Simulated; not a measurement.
# LaPd3, a composed functional: a self-consistent calculation at fixed positions

Program: an electronic-structure code (development build), plane waves with its own PAW datasets. The cell is a known structure type with other elements put in, at an estimated volume. It was generated, and needn't be a real material.

## Input

Lengths are in Å, energies in eV and positions fractional. Keys for the starting density, mixing and convergence are left out.

```yaml
crystal:
  lattice:
    - [0.0, 4.24988694, 0.0]
    - [4.24988694, 0.0, 0.0]
    - [2.12494296, 2.12494296, -4.3706845]
  atoms:
    - { symbol: La, position: [0.0, 0.0, 0.0] }
    - { symbol: Pd, position: [0.75, 0.25, 0.5] }
    - { symbol: Pd, position: [0.25, 0.75, 0.5] }
    - { symbol: Pd, position: [0.5, 0.5, 0.0] }
kpoints:
  mp_grid: { grid: [5, 5, 4], shift: [0.0, 0.0, 0.0] }
magnetization:
  spin_polarized: false
scf:
  occupations: { method: methfessel_paxton, width: 0.086 }
  lower_state_search: "off"
hamiltonian:
  pseudopotentials: { kind: paw }
  xc: { exchange: { rpw86: 0.28, b88: 0.72 }, correlation: lda }
basis:
  ecutwfc: 420
```

## Result

- Free energy: -27501.3901 eV per cell, -6875.3475 eV per atom (its zero depends on the PAW datasets)
- Energy extrapolated to zero smearing: -27501.3897 eV per cell
- Valence electrons: 65
- k-points at the start of the run: 33
- Spin: not polarised

Electrons near each atom are the smooth valence density's integral over a sphere (radii in Å: La 1.40, Pd 1.40). The spheres may overlap, only waves up to 11 Å⁻¹ are summed, and the values aren't ionic charges.

| Atom | Electrons |
|---|---|
| La 1 | 8.35 |
| Pd 2 | 17.28 |
| Pd 3 | 17.28 |
| Pd 4 | 17.30 |

Long-wave Fourier components of the smooth valence density, as its integral over the cell times exp(-iG·r), in electrons:

| h k l | d, Å | Re | Im |
|---|---|---|---|
| 0 0 1 | 4.371 | -8.10 | 0.00 |
| 0 1 0 | 3.822 | -8.02 | 0.00 |
| 0 1 1 | 3.822 | -8.02 | 0.00 |
| 1 0 0 | 3.822 | -8.02 | 0.00 |
| 1 0 1 | 3.822 | -8.02 | 0.00 |
| 1 1 1 | 3.005 | -7.64 | 0.00 |
| 1 -1 0 | 3.005 | -7.64 | 0.00 |
| 1 1 0 | 2.476 | 32.1 | 0.00 |
| 1 1 2 | 2.476 | 32.1 | 0.00 |
| 1 -1 1 | 2.476 | 32.1 | 0.00 |
| 1 -1 -1 | 2.476 | 32.1 | 0.00 |
| 0 1 2 | 2.403 | -6.94 | 0.00 |
| 0 1 -1 | 2.403 | -6.94 | 0.00 |
| 1 0 2 | 2.403 | -6.94 | 0.00 |

This state isn't known to be the ground state.
